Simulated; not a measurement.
# Cs2Cl6Ru, a composed functional: a self-consistent calculation at fixed positions

Program: an electronic-structure code (development build), plane waves with its own PAW datasets. The cell is a known structure type with other elements put in, then strained and with its atoms displaced. It was generated, and needn't be a real material.

## Input

Lengths are in Å, energies in eV and positions fractional. Keys for the starting density, mixing and convergence are left out.

```yaml
crystal:
  lattice:
    - [0.020084, 5.101648, 5.178926]
    - [5.361619, -0.072929, 5.27194]
    - [5.238959, 5.072002, 0.049731]
  atoms:
    - { symbol: Cs, position: [0.252904, 0.246102, 0.253395] }
    - { symbol: Cs, position: [0.766786, 0.757366, 0.725152] }
    - { symbol: Cl, position: [0.745322, 0.25156, 0.234454] }
    - { symbol: Cl, position: [0.232504, 0.778044, 0.24766] }
    - { symbol: Cl, position: [0.245349, 0.747453, 0.759088] }
    - { symbol: Cl, position: [0.746763, 0.241753, 0.782303] }
    - { symbol: Cl, position: [0.244904, 0.231961, 0.751384] }
    - { symbol: Cl, position: [0.747628, 0.778079, 0.2425] }
    - { symbol: Ru, position: [0.011969, 0.991886, 0.992435] }
kpoints:
  mp_grid: { grid: [3, 3, 3], shift: [0.0, 0.0, 0.0] }
magnetization:
  spin_polarized: false
scf:
  occupations: { method: gaussian, width: 0.1393 }
  lower_state_search: "off"
hamiltonian:
  pseudopotentials: { kind: paw }
  xc: { exchange: r2scan, correlation: pbesol }
basis:
  ecutwfc: 500
```

## Result

- Free energy: -23821.9884 eV per cell, -2646.8876 eV per atom (its zero depends on the PAW datasets)
- Energy extrapolated to zero smearing: -23821.9022 eV per cell
- Valence electrons: 76
- k-points at the start of the run: 14
- Spin: not polarised

Electrons near each atom are the smooth valence density's integral over a sphere (radii in Å: Cs 1.40, Cl 1.28, Ru 1.40). The spheres may overlap, only waves up to 11 Å⁻¹ are summed, and the values aren't ionic charges.

| Atom | Electrons |
|---|---|
| Cs 1 | 6.69 |
| Cs 2 | 6.69 |
| Cl 3 | 6.16 |
| Cl 4 | 6.18 |
| Cl 5 | 6.16 |
| Cl 6 | 6.18 |
| Cl 7 | 6.18 |
| Cl 8 | 6.17 |
| Ru 9 | 14.59 |

Long-wave Fourier components of the smooth valence density, as its integral over the cell times exp(-iG·r), in electrons:

| h k l | d, Å | Re | Im |
|---|---|---|---|
| 0 1 0 | 6.118 | 17.1 | 0.51 |
| 1 1 1 | 6.005 | 16.5 | 0.31 |
| 1 0 0 | 5.976 | 14.8 | -0.95 |
| 0 0 1 | 5.932 | 15.0 | 0.42 |
| 0 1 1 | 5.288 | 12.1 | -1.54 |
| 1 1 0 | 5.199 | 12.5 | 1.03 |
| 1 0 1 | 5.122 | 12.5 | 0.92 |
| 1 2 1 | 3.759 | 10.8 | -1.00 |
| 1 -1 0 | 3.716 | 10.5 | -2.73 |
| 0 1 -1 | 3.663 | 10.7 | -0.59 |
| 1 0 -1 | 3.658 | 10.0 | -1.15 |
| 1 1 2 | 3.644 | 10.6 | 2.53 |
| 2 1 1 | 3.634 | 10.4 | -0.49 |
| 0 2 1 | 3.219 | 12.5 | 1.21 |

This state isn't known to be the ground state.
